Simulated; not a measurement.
# Cu2S6, r2SCAN: a self-consistent calculation at fixed positions

Program: an electronic-structure code (development build), plane waves with its own PAW datasets. The cell is a known structure type with other elements put in, at an estimated volume. It was generated, and needn't be a real material.

## Input

Lengths are in Å, energies in eV and positions fractional. Keys for the starting density, mixing and convergence are left out.

```yaml
crystal:
  lattice:
    - [5.89723736, 0.0, 0.0]
    - [-2.94861868, 5.10716498, 0.0]
    - [-2.94861868, 1.70238833, 5.31435715]
  atoms:
    - { symbol: Cu, position: [0.0, 0.0, 0.0] }
    - { symbol: Cu, position: [0.5, 0.5, 0.5] }
    - { symbol: S, position: [0.1244, 0.25, 0.25] }
    - { symbol: S, position: [0.75, 0.6244, 0.25] }
    - { symbol: S, position: [0.3756, 0.8756, 0.25] }
    - { symbol: S, position: [0.8756, 0.75, 0.75] }
    - { symbol: S, position: [0.25, 0.3756, 0.75] }
    - { symbol: S, position: [0.6244, 0.1244, 0.75] }
kpoints:
  mp_grid: { grid: [4, 4, 4], shift: [0.0, 0.0, 0.0] }
magnetization:
  spin_polarized: false
scf:
  occupations: { method: fermi_dirac }
  lower_state_search: "off"
hamiltonian:
  pseudopotentials: { kind: paw }
  xc: r2scan
basis:
  ecutwfc: 500
```

## Result

- Free energy: -18691.5021 eV per cell, -2336.4378 eV per atom (its zero depends on the PAW datasets)
- Energy extrapolated to zero smearing: -18691.3460 eV per cell
- Valence electrons: 74
- k-points at the start of the run: 13
- Spin: not polarised

Electrons near each atom are the smooth valence density's integral over a sphere (radii in Å: Cu 1.40, S 1.32). The spheres may overlap, only waves up to 11 Å⁻¹ are summed, and the values aren't ionic charges.

| Atom | Electrons |
|---|---|
| Cu 1 | 19.11 |
| Cu 2 | 19.11 |
| S 3 | 5.05 |
| S 4 | 5.05 |
| S 5 | 5.05 |
| S 6 | 5.05 |
| S 7 | 5.05 |
| S 8 | 5.05 |

Long-wave Fourier components of the smooth valence density, as its integral over the cell times exp(-iG·r), in electrons:

| h k l | d, Å | Re | Im |
|---|---|---|---|
| 0 1 1 | 4.300 | 35.8 | 0.00 |
| 1 0 -1 | 4.300 | 35.8 | 0.00 |
| 1 -1 0 | 4.300 | 35.8 | 0.00 |
| 0 1 -1 | 3.142 | 27.2 | 0.00 |
| 1 0 1 | 3.142 | 27.2 | 0.00 |
| 1 -1 -2 | 3.142 | 27.2 | 0.00 |
| 1 -2 -1 | 2.949 | 21.8 | 0.00 |
| 1 1 0 | 2.949 | 21.8 | 0.00 |
| 2 -1 -1 | 2.949 | 21.8 | 0.00 |
| 0 0 2 | 2.657 | 15.5 | 0.00 |
| 1 1 1 | 2.578 | -8.88 | 0.00 |
| 1 -2 0 | 2.578 | -8.88 | 0.00 |
| 1 -2 -2 | 2.578 | 8.88 | 0.00 |
| 1 1 -1 | 2.578 | 8.88 | 0.00 |

This state isn't known to be the ground state.
